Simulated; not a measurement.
# OH2, PBE: a self-consistent calculation at fixed positions

Program: an electronic-structure code (development build), plane waves with its own PAW datasets. The system is an isolated atom, molecule or cluster in a periodic box.

## Input

Lengths are in Å, energies in eV and positions fractional. Keys for the starting density, mixing and convergence are left out.

```yaml
crystal:
  lattice:
    - [9.223314, 0.0, 0.0]
    - [0.0, 8.335918, 0.0]
    - [0.0, 0.0, 8.664911]
  atoms:
    - { symbol: O, position: [0.50892536, 0.528598822, 0.546497201] }
    - { symbol: H, position: [0.426046578, 0.471401178, 0.522954876] }
    - { symbol: H, position: [0.573953422, 0.528222623, 0.453502799] }
kpoints:
  mp_grid: { grid: [1, 1, 1], shift: [0.0, 0.0, 0.0] }
magnetization:
  spin_polarized: false
scf:
  occupations: { method: fermi_dirac }
  lower_state_search: "off"
hamiltonian:
  pseudopotentials: { kind: paw }
  xc: pbe
basis:
  ecutwfc: 420
```

## Result

- Free energy: -599.1290 eV per cell, -199.7097 eV per atom (its zero depends on the PAW datasets)
- Energy extrapolated to zero smearing: -599.1290 eV per cell
- Valence electrons: 8
- k-points at the start of the run: 1
- Spin: not polarised

Electrons near each atom are the smooth valence density's integral over a sphere (radii in Å: O 0.95, H 0.66). The spheres may overlap, only waves up to 11 Å⁻¹ are summed, and the values aren't ionic charges.

| Atom | Electrons |
|---|---|
| O 1 | 5.96 |
| H 2 | 1.17 |
| H 3 | 0.96 |

Long-wave Fourier components of the smooth valence density, as its integral over the cell times exp(-iG·r), in electrons:

| h k l | d, Å | Re | Im |
|---|---|---|---|
| 1 0 0 | 9.223 | -7.54 | 0.36 |
| 0 0 1 | 8.665 | -7.32 | 1.73 |
| 0 1 0 | 8.336 | -7.45 | 1.12 |
| 1 0 1 | 6.315 | 6.90 | -1.98 |
| 1 0 -1 | 6.315 | 6.92 | 1.35 |
| 1 1 0 | 6.184 | 6.92 | -1.42 |
| 1 -1 0 | 6.184 | 7.15 | 0.74 |
| 0 1 1 | 6.007 | 6.57 | -2.63 |
| 0 1 -1 | 6.007 | 7.08 | 0.59 |
| 1 1 1 | 5.034 | -6.08 | 2.83 |
| 1 1 -1 | 5.034 | -6.60 | -0.26 |
| 1 -1 1 | 5.034 | -6.80 | 0.87 |
| 1 -1 -1 | 5.034 | -6.32 | -2.24 |
| 2 0 0 | 4.612 | 6.36 | -0.63 |

This state isn't known to be the ground state.
